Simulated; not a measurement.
# AsI6, r2SCAN: a self-consistent calculation at fixed positions

Program: an electronic-structure code (development build), plane waves with its own PAW datasets. The cell is a crystal's, with a point defect. It was generated, and needn't be a real material.

## Input

Lengths are in Å, energies in eV and positions fractional. Keys for the starting density, mixing and convergence are left out.

```yaml
crystal:
  lattice:
    - [3.142611, -2.561442, -6.048336]
    - [-0.011919, 3.935271, -5.973306]
    - [5.094698, 6.471613, 0.074386]
  atoms:
    - { symbol: As, position: [0.220749, 0.563847, 0.62974] }
    - { symbol: I, position: [0.455095, 0.811345, 0.241605] }
    - { symbol: I, position: [0.772584, 0.177217, 0.2694] }
    - { symbol: I, position: [0.077033, 0.511532, 0.235899] }
    - { symbol: I, position: [0.568062, 0.194777, 0.751689] }
    - { symbol: I, position: [0.243386, 0.801164, 0.772789] }
    - { symbol: I, position: [0.934365, 0.491983, 0.751745] }
kpoints:
  mp_grid: { grid: [3, 4, 3], shift: [0.5, 0.0, 0.5] }
magnetization:
  spin_polarized: false
scf:
  occupations: { method: fermi_dirac }
  lower_state_search: "off"
hamiltonian:
  pseudopotentials: { kind: paw }
  xc: r2scan
basis:
  ecutwfc: 500
```

## Result

- Free energy: -50030.8192 eV per cell, -7147.2599 eV per atom (its zero depends on the PAW datasets)
- Energy extrapolated to zero smearing: -50030.6434 eV per cell
- Valence electrons: 117
- k-points at the start of the run: 19
- Spin: not polarised

Electrons near each atom are the smooth valence density's integral over a sphere (radii in Å: As 1.40, I 1.40). The spheres may overlap, only waves up to 11 Å⁻¹ are summed, and the values aren't ionic charges.

| Atom | Electrons |
|---|---|
| As 1 | 14.14 |
| I 2 | 14.89 |
| I 3 | 14.89 |
| I 4 | 14.89 |
| I 5 | 15.15 |
| I 6 | 15.06 |
| I 7 | 15.05 |

Long-wave Fourier components of the smooth valence density, as its integral over the cell times exp(-iG·r), in electrons:

| h k l | d, Å | Re | Im |
|---|---|---|---|
| 0 0 1 | 7.138 | -6.58 | 9.76 |
| 1 0 0 | 6.035 | 4.09 | -12.1 |
| 1 1 0 | 6.018 | 4.94 | 14.6 |
| 0 1 1 | 5.948 | 5.58 | -10.5 |
| 1 0 -1 | 5.458 | -16.5 | 2.74 |
| 0 1 0 | 5.371 | -19.2 | 5.85 |
| 1 1 1 | 5.366 | -18.1 | -5.63 |
| 1 1 -1 | 4.091 | 11.1 | -12.3 |
| 1 0 1 | 4.062 | 12.2 | 5.30 |
| 0 1 2 | 4.045 | 12.8 | 13.7 |
| 2 1 0 | 3.640 | -14.8 | 2.15 |
| 1 -1 -1 | 3.610 | -27.7 | -0.06 |
| 1 2 1 | 3.576 | -26.0 | 3.21 |
| 0 0 2 | 3.569 | -68.2 | -7.74 |

This state isn't known to be the ground state.
